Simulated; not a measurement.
# Si4Dy2Al4, r2SCAN: a self-consistent calculation at fixed positions

Program: an electronic-structure code (development build), plane waves with its own PAW datasets. The cell is a slab in vacuum. It was generated, and needn't be a real material.

## Input

Lengths are in Å, energies in eV and positions fractional. Keys for the starting density, mixing and convergence are left out.

```yaml
crystal:
  lattice:
    - [6.574989, 0.0, 0.0]
    - [0.008739, 4.175559, 0.0]
    - [0.0, 0.0, 22.94892745]
  atoms:
    - { symbol: Si, position: [0.254824, 0.554648, 0.37138331] }
    - { symbol: Si, position: [0.232745, 0.113976, 0.52597906] }
    - { symbol: Si, position: [0.721908, 0.102673, 0.42871783] }
    - { symbol: Si, position: [0.697916, 0.597547, 0.58442449] }
    - { symbol: Dy, position: [0.01879, 0.518438, 0.47324605] }
    - { symbol: Dy, position: [0.018323, 0.118455, 0.62961232] }
    - { symbol: Al, position: [0.642971, 0.523146, 0.37038768] }
    - { symbol: Al, position: [0.670144, 0.054174, 0.52637535] }
    - { symbol: Al, position: [0.362303, 0.085366, 0.42315147] }
    - { symbol: Al, position: [0.3579, 0.641536, 0.58249021] }
kpoints:
  mp_grid: { grid: [3, 4, 1], shift: [0.0, 0.0, 0.0] }
magnetization:
  spin_polarized: false
scf:
  occupations: { method: cold, width: 0.0804 }
hamiltonian:
  pseudopotentials: { kind: paw }
  xc: r2scan
efield:
  axis: 3
  dipole_correction: true
basis:
  ecutwfc: 500
```

## Result

- Free energy: -25942.0894 eV per cell, -2594.2089 eV per atom (its zero depends on the PAW datasets)
- Energy extrapolated to zero smearing: -25942.0651 eV per cell
- Valence electrons: 68
- k-points at the start of the run: 7
- Spin: not polarised

Electrons near each atom are the smooth valence density's integral over a sphere (radii in Å: Si 1.40, Dy 1.40, Al 1.40). The spheres may overlap, only waves up to 11 Å⁻¹ are summed, and the values aren't ionic charges.

| Atom | Electrons |
|---|---|
| Si 1 | 3.22 |
| Si 2 | 3.59 |
| Si 3 | 3.66 |
| Si 4 | 3.49 |
| Dy 5 | 17.96 |
| Dy 6 | 17.80 |
| Al 7 | 1.99 |
| Al 8 | 2.26 |
| Al 9 | 2.29 |
| Al 10 | 2.20 |

Long-wave Fourier components of the smooth valence density, as its integral over the cell times exp(-iG·r), in electrons:

| h k l | d, Å | Re | Im |
|---|---|---|---|
| 0 0 1 | 22.949 | -56.7 | 7.57 |
| 0 0 2 | 11.475 | 29.9 | -9.03 |
| 0 0 3 | 7.650 | -3.80 | 2.21 |
| 1 0 0 | 6.575 | 28.7 | -4.21 |
| 1 0 1 | 6.321 | -23.8 | 13.5 |
| 1 0 -1 | 6.321 | -24.0 | -6.87 |
| 0 0 4 | 5.737 | -8.45 | 9.64 |
| 1 0 2 | 5.705 | 12.5 | -13.2 |
| 1 0 -2 | 5.705 | 12.8 | 10.6 |
| 1 0 3 | 4.986 | -2.02 | 2.74 |
| 1 0 -3 | 4.986 | -2.11 | -3.03 |
| 0 0 5 | 4.590 | 4.91 | -19.9 |
| 1 0 4 | 4.323 | -1.34 | 11.5 |
| 1 0 -4 | 4.323 | -1.82 | -11.6 |

This state isn't known to be the ground state.
